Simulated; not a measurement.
# Mg4Pt2Si2, a composed functional: a self-consistent calculation at fixed positions

Program: an electronic-structure code (development build), plane waves with its own PAW datasets. The cell is strained, with displaced atoms. It was generated, and needn't be a real material.

## Input

Lengths are in Å, energies in eV and positions fractional. Keys for the starting density, mixing and convergence are left out.

```yaml
crystal:
  lattice:
    - [2.094125, 3.652274, 0.003642]
    - [-2.098778, 3.654961, 0.011246]
    - [-0.015269, 0.017259, 8.468102]
  atoms:
    - { symbol: Mg, position: [0.343058, 0.304425, 0.583352] }
    - { symbol: Mg, position: [0.643149, 0.680187, 0.056415] }
    - { symbol: Mg, position: [0.343669, 0.326286, 0.913421] }
    - { symbol: Mg, position: [0.615793, 0.678739, 0.412041] }
    - { symbol: Pt, position: [0.340421, 0.283804, 0.261892] }
    - { symbol: Pt, position: [0.664833, 0.688159, 0.73186] }
    - { symbol: Si, position: [0.966909, 0.991908, 0.226285] }
    - { symbol: Si, position: [0.996999, 0.018455, 0.761054] }
kpoints:
  mp_grid: { grid: [5, 5, 2], shift: [0.5, 0.5, 0.0] }
magnetization:
  spin_polarized: false
scf:
  occupations: { method: methfessel_paxton, width: 0.0297 }
  lower_state_search: "off"
hamiltonian:
  pseudopotentials: { kind: paw }
  xc:
    exchange: { pbe: { weight: 1.0, kappa: 1.12, mu: 0.2326 } }
    correlation: lyp
basis:
  ecutwfc: 420
```

## Result

- Free energy: -34072.3586 eV per cell, -4259.0448 eV per atom (its zero depends on the PAW datasets)
- Energy extrapolated to zero smearing: -34072.3585 eV per cell
- Valence electrons: 84
- k-points at the start of the run: 26
- Spin: not polarised

Electrons near each atom are the smooth valence density's integral over a sphere (radii in Å: Mg 1.40, Pt 1.40, Si 1.40). The spheres may overlap, only waves up to 11 Å⁻¹ are summed, and the values aren't ionic charges.

| Atom | Electrons |
|---|---|
| Mg 1 | 9.29 |
| Mg 2 | 9.14 |
| Mg 3 | 9.20 |
| Mg 4 | 9.26 |
| Pt 5 | 17.32 |
| Pt 6 | 17.36 |
| Si 7 | 3.65 |
| Si 8 | 3.67 |

Long-wave Fourier components of the smooth valence density, as the integral over the cell of the density times exp(-iG·r), in electrons:

| h k l | d, Å | Re | Im |
|---|---|---|---|
| 0 0 1 | 8.468 | -1.74 | 1.33 |
| 0 0 2 | 4.234 | -13.8 | 0.74 |
| 1 1 0 | 3.654 | -27.4 | -2.31 |
| 0 1 0 | 3.639 | -16.8 | -0.95 |
| 1 0 0 | 3.635 | -29.1 | -1.06 |
| 1 1 1 | 3.360 | 7.28 | 0.27 |
| 1 1 -1 | 3.350 | -4.66 | 1.27 |
| 0 1 1 | 3.349 | -9.54 | -1.58 |
| 1 0 -1 | 3.341 | 11.0 | 0.21 |
| 1 0 1 | 3.339 | -7.07 | 1.72 |
| 0 1 -1 | 3.337 | 9.65 | 2.88 |
| 0 0 3 | 2.823 | 8.69 | 1.15 |
| 1 1 2 | 2.772 | 3.12 | -0.28 |
| 0 1 2 | 2.767 | -0.11 | 0.99 |

This state isn't known to be the ground state.
